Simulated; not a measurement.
# C3W2Ho2, PBE: a self-consistent calculation at fixed positions

Program: an electronic-structure code (development build), plane waves with its own PAW datasets. The cell is a known structure type with other elements put in, then strained and with its atoms displaced. It was generated, and needn't be a real material.

## Input

Lengths are in Å, energies in eV and positions fractional. Keys for the starting density, mixing and convergence are left out.

```yaml
crystal:
  lattice:
    - [0.058387, 3.391984, -0.079635]
    - [5.76639, -1.593859, -0.090955]
    - [2.1984, 0.162897, -5.493936]
  atoms:
    - { symbol: C, position: [0.700442, 0.479898, 0.7242] }
    - { symbol: C, position: [0.267008, 0.491386, 0.314152] }
    - { symbol: C, position: [0.950169, 0.98377, 0.977611] }
    - { symbol: W, position: [0.055956, 0.290548, 0.669255] }
    - { symbol: W, position: [0.799734, 0.71379, 0.374092] }
    - { symbol: Ho, position: [0.40945, 0.82132, 0.811115] }
    - { symbol: Ho, position: [0.703589, 0.246793, 0.171191] }
kpoints:
  mp_grid: { grid: [6, 4, 4], shift: [0.0, 0.5, 0.0] }
magnetization:
  spin_polarized: true
scf:
  occupations: { method: fermi_dirac }
hamiltonian:
  pseudopotentials: { kind: paw }
  xc: pbe
basis:
  ecutwfc: 420
```

## Result

- Free energy: -44160.0756 eV per cell, -6308.5822 eV per atom (its zero depends on the PAW datasets)
- Energy extrapolated to zero smearing: -44159.9645 eV per cell
- Valence electrons: 82
- k-points at the start of the run: 48
- Spin: collinear
- Total spin moment of the cell: about 7.4 μB

Electrons near each atom are the smooth valence density's integral over a sphere (radii in Å: C 1.06, W 1.40, Ho 1.40). The spheres may overlap, only waves up to 11 Å⁻¹ are summed, and the values aren't ionic charges. The spin moments are the program's own, from other spheres that don't overlap.

| Atom | Electrons | Spin moment, μB |
|---|---|---|
| C 1 | 4.08 | -0.01 |
| C 2 | 3.92 | 0.00 |
| C 3 | 3.91 | 0.00 |
| W 4 | 13.08 | -0.02 |
| W 5 | 12.62 | -0.03 |
| Ho 6 | 19.05 | 3.71 |
| Ho 7 | 18.97 | 3.71 |

Long-wave Fourier components of the smooth valence density, as its integral over the cell times exp(-iG·r), in electrons:

| h k l | d, Å | Re | Im |
|---|---|---|---|
| 0 0 1 | 5.439 | 3.32 | 3.39 |
| 0 1 0 | 5.332 | -0.58 | -1.94 |
| 0 1 1 | 4.881 | -1.88 | 2.08 |
| 1 0 0 | 3.243 | -4.71 | 11.6 |
| 0 1 -1 | 3.228 | 20.6 | -8.49 |
| 1 -1 0 | 3.215 | -14.7 | 8.13 |
| 1 0 1 | 3.009 | 12.1 | -1.80 |
| 0 1 2 | 2.931 | -29.3 | 6.28 |
| 0 2 1 | 2.881 | -16.5 | 7.84 |
| 1 -1 -1 | 2.863 | 1.13 | 2.41 |
| 0 0 2 | 2.719 | -20.8 | 0.70 |
| 1 -1 1 | 2.681 | -24.9 | -2.24 |
| 0 2 0 | 2.666 | -24.9 | 10.6 |
| 1 0 -1 | 2.605 | -25.9 | 3.87 |

This state isn't known to be the ground state. An open f shell has many self-consistent states, and a run often ends in a higher one.
